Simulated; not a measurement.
# F6MnRb2Na, r2SCAN: a self-consistent calculation at fixed positions

Program: an electronic-structure code (development build), plane waves with its own PAW datasets. The cell is a slab in vacuum. It was generated, and needn't be a real material.

## Input

Lengths are in Å, energies in eV and positions fractional. Keys for the starting density, mixing and convergence are left out.

```yaml
crystal:
  lattice:
    - [6.12956, 0.0, 0.0]
    - [0.534681, -8.022723, 0.0]
    - [0.0, 0.0, 11.831627]
  atoms:
    - { symbol: F, position: [0.850119, 0.116634, 0.175332] }
    - { symbol: F, position: [0.798326, 0.620457, 0.190541] }
    - { symbol: Mn, position: [0.098939, 0.10798, 0.056322] }
    - { symbol: Rb, position: [0.594929, 0.363101, 0.05249] }
    - { symbol: Rb, position: [0.604567, 0.863732, 0.055291] }
    - { symbol: F, position: [0.307385, 0.115299, 0.16857] }
    - { symbol: F, position: [0.094192, 0.888441, 0.058289] }
    - { symbol: F, position: [0.359042, 0.625843, 0.200476] }
    - { symbol: F, position: [0.104412, 0.338506, 0.053896] }
    - { symbol: Na, position: [0.104235, 0.611224, 0.053092] }
kpoints:
  mp_grid: { grid: [3, 3, 1], shift: [0.0, 0.0, 0.0] }
magnetization:
  spin_polarized: true
scf:
  occupations: { method: fermi_dirac, width: 0.0322 }
hamiltonian:
  pseudopotentials: { kind: paw }
  xc: r2scan
basis:
  ecutwfc: 500
```

## Result

- Free energy: -16811.6346 eV per cell, -1681.1635 eV per atom (its zero depends on the PAW datasets)
- Energy extrapolated to zero smearing: -16811.6180 eV per cell
- Valence electrons: 84
- k-points at the start of the run: 5
- Spin: collinear
- Total spin moment of the cell: about 5.0 μB

Electrons near each atom are the smooth valence density's integral over a sphere (radii in Å: F 0.96, Mn 1.40, Rb 1.40, Na 1.40). The spheres may overlap, only waves up to 11 Å⁻¹ are summed, and the values aren't ionic charges. The spin moments are the program's own, from other spheres that don't overlap.

| Atom | Electrons | Spin moment, μB |
|---|---|---|
| F 1 | 6.67 | 0.08 |
| F 2 | 6.59 | 0.23 |
| Mn 3 | 15.12 | 3.25 |
| Rb 4 | 7.44 | 0.00 |
| Rb 5 | 7.45 | 0.00 |
| F 6 | 6.70 | 0.08 |
| F 7 | 6.78 | 0.04 |
| F 8 | 6.57 | 0.28 |
| F 9 | 6.75 | 0.03 |
| Na 10 | 8.31 | 0.00 |

Long-wave Fourier components of the smooth valence density, as the integral over the cell of the density times exp(-iG·r), in electrons:

| h k l | d, Å | Re | Im |
|---|---|---|---|
| 0 0 1 | 11.832 | 61.3 | -44.4 |
| 0 1 0 | 8.023 | 6.39 | -4.24 |
| 0 1 1 | 6.640 | 6.54 | -7.47 |
| 0 1 -1 | 6.640 | 7.29 | -3.49 |
| 1 0 0 | 6.116 | 16.0 | -11.8 |
| 0 0 2 | 5.916 | 19.2 | -50.8 |
| 1 0 1 | 5.433 | 11.8 | -16.3 |
| 1 0 -1 | 5.433 | 19.4 | -6.17 |
| 1 1 0 | 5.028 | 3.41 | -10.1 |
| 0 1 2 | 4.761 | 1.64 | -11.7 |
| 0 1 -2 | 4.761 | 9.49 | 0.36 |
| 1 -1 0 | 4.715 | 11.3 | 1.68 |
| 1 1 1 | 4.627 | -4.13 | -9.38 |
| 1 1 -1 | 4.627 | 7.56 | -4.73 |

This state isn't known to be the ground state.
